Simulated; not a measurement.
# Al2W2O8, a composed functional: a self-consistent calculation at fixed positions

Program: an electronic-structure code (development build), plane waves with its own PAW datasets. The cell is a slab in vacuum. It was generated, and needn't be a real material.

## Input

Lengths are in Å, energies in eV and positions fractional. Keys for the starting density, mixing and convergence are left out.

```yaml
crystal:
  lattice:
    - [5.290303, 0.0, 0.0]
    - [2.144744, 5.011455, 0.0]
    - [0.0, 0.0, 17.451352]
  atoms:
    - { symbol: Al, position: [0.258706, 0.253935, 0.164522] }
    - { symbol: Al, position: [0.726369, 0.735103, 0.157697] }
    - { symbol: W, position: [0.76792, 0.225615, 0.027608] }
    - { symbol: W, position: [0.222856, 0.768621, 0.026877] }
    - { symbol: O, position: [0.390429, 0.883838, 0.213677] }
    - { symbol: O, position: [0.09363, 0.597705, 0.10696] }
    - { symbol: O, position: [0.602483, 0.092863, 0.106011] }
    - { symbol: O, position: [0.897147, 0.386453, 0.21138] }
    - { symbol: O, position: [0.112742, 0.111552, 0.084217] }
    - { symbol: O, position: [0.880684, 0.87043, 0.235087] }
    - { symbol: O, position: [0.37872, 0.392223, 0.240257] }
    - { symbol: O, position: [0.594085, 0.592977, 0.0769] }
kpoints:
  mp_grid: { grid: [4, 4, 1], shift: [0.0, 0.0, 0.0] }
magnetization:
  spin_polarized: false
scf:
  occupations: { method: fermi_dirac }
  lower_state_search: "off"
hamiltonian:
  pseudopotentials: { kind: paw }
  xc: { exchange: b88, correlation: lda }
basis:
  ecutwfc: 420
```

## Result

- Free energy: -26723.4333 eV per cell, -2226.9528 eV per atom (its zero depends on the PAW datasets)
- Energy extrapolated to zero smearing: -26723.2257 eV per cell
- Valence electrons: 82
- k-points at the start of the run: 10
- Spin: not polarised

Electrons near each atom are the smooth valence density's integral over a sphere (radii in Å: Al 1.40, W 1.40, O 0.95). The spheres may overlap, only waves up to 11 Å⁻¹ are summed, and the values aren't ionic charges.

| Atom | Electrons |
|---|---|
| Al 1 | 3.59 |
| Al 2 | 3.46 |
| W 3 | 12.60 |
| W 4 | 12.52 |
| O 5 | 5.47 |
| O 6 | 5.74 |
| O 7 | 5.77 |
| O 8 | 5.48 |
| O 9 | 5.81 |
| O 10 | 5.30 |
| O 11 | 5.36 |
| O 12 | 5.80 |

Long-wave Fourier components of the smooth valence density, as its integral over the cell times exp(-iG·r), in electrons:

| h k l | d, Å | Re | Im |
|---|---|---|---|
| 0 0 1 | 17.451 | 53.1 | -46.2 |
| 0 0 2 | 8.726 | 8.54 | -40.8 |
| 0 0 3 | 5.817 | 2.39 | -13.3 |
| 0 1 0 | 5.011 | 1.92 | 0.35 |
| 1 0 0 | 4.864 | 2.73 | -0.36 |
| 0 1 1 | 4.817 | 2.71 | 0.25 |
| 0 1 -1 | 4.817 | 2.19 | -0.19 |
| 1 0 1 | 4.685 | 2.26 | -0.37 |
| 1 0 -1 | 4.685 | 3.18 | 0.65 |
| 1 1 0 | 4.481 | 15.8 | 0.66 |
| 0 0 4 | 4.363 | 15.8 | -13.2 |
| 0 1 2 | 4.346 | 2.54 | -1.09 |
| 0 1 -2 | 4.346 | 2.92 | 0.38 |
| 1 1 1 | 4.340 | 19.0 | -1.08 |

This state isn't known to be the ground state.
